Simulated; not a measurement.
# Cu3SbSe4, r2SCAN: a self-consistent calculation at fixed positions

Program: an electronic-structure code (development build), plane waves with its own PAW datasets. The cell matches entry 8104120 of the Crystallography Open Database, at 1.009 times its volume per atom.

## Input

Lengths are in Å, energies in eV and positions fractional. Keys for the starting density, mixing and convergence are left out.

```yaml
crystal:
  lattice:
    - [0.0, 5.677659, 0.0]
    - [5.677659, 0.0, 0.0]
    - [2.83883, 2.83883, -5.656698]
  atoms:
    - { symbol: Cu, position: [0.5, 0.5, 0.0] }
    - { symbol: Sb, position: [0.0, 0.0, 0.0] }
    - { symbol: Se, position: [0.61081, 0.61081, 0.26258] }
    - { symbol: Se, position: [0.38919, 0.87339, 0.73742] }
    - { symbol: Se, position: [0.12661, 0.12661, 0.26258] }
    - { symbol: Se, position: [0.87339, 0.38919, 0.73742] }
    - { symbol: Cu, position: [0.75, 0.25, 0.5] }
    - { symbol: Cu, position: [0.25, 0.75, 0.5] }
kpoints:
  mp_grid: { grid: [4, 4, 3], shift: [0.0, 0.0, 0.5] }
magnetization:
  spin_polarized: false
scf:
  occupations: { method: fermi_dirac }
  lower_state_search: "off"
hamiltonian:
  pseudopotentials: { kind: paw }
  xc: r2scan
basis:
  ecutwfc: 500
```

## Result

- Free energy: -48307.1719 eV per cell, -6038.3965 eV per atom (its zero depends on the PAW datasets)
- Energy extrapolated to zero smearing: -48307.1495 eV per cell
- Valence electrons: 136
- k-points at the start of the run: 17
- Spin: not polarised

Electrons near each atom are the smooth valence density's integral over a sphere (radii in Å: Cu 1.40, Sb 1.40, Se 1.40). The spheres may overlap, only waves up to 11 Å⁻¹ are summed, and the values aren't ionic charges.

| Atom | Electrons |
|---|---|
| Cu 1 | 18.46 |
| Sb 2 | 13.02 |
| Se 3 | 15.12 |
| Se 4 | 15.12 |
| Se 5 | 15.12 |
| Se 6 | 15.12 |
| Cu 7 | 18.54 |
| Cu 8 | 18.54 |

Long-wave Fourier components of the smooth valence density, as its integral over the cell times exp(-iG·r), in electrons:

| h k l | d, Å | Re | Im |
|---|---|---|---|
| 0 0 1 | 5.657 | -9.48 | 0.00 |
| 0 1 0 | 5.074 | -7.06 | 0.00 |
| 0 1 1 | 5.074 | -7.06 | 0.00 |
| 1 0 0 | 5.074 | -7.06 | 0.00 |
| 1 0 1 | 5.074 | -7.06 | 0.00 |
| 1 -1 0 | 4.015 | -5.52 | 0.00 |
| 1 1 1 | 4.015 | -5.52 | 0.00 |
| 1 1 0 | 3.274 | 54.8 | -45.6 |
| 1 -1 1 | 3.274 | 54.8 | -45.6 |
| 1 -1 -1 | 3.274 | 54.8 | 45.6 |
| 1 1 2 | 3.274 | 54.8 | 45.6 |
| 0 1 2 | 3.141 | -4.14 | 0.00 |
| 0 1 -1 | 3.141 | -4.14 | 0.00 |
| 1 0 2 | 3.141 | -4.14 | 0.00 |

This state isn't known to be the ground state.
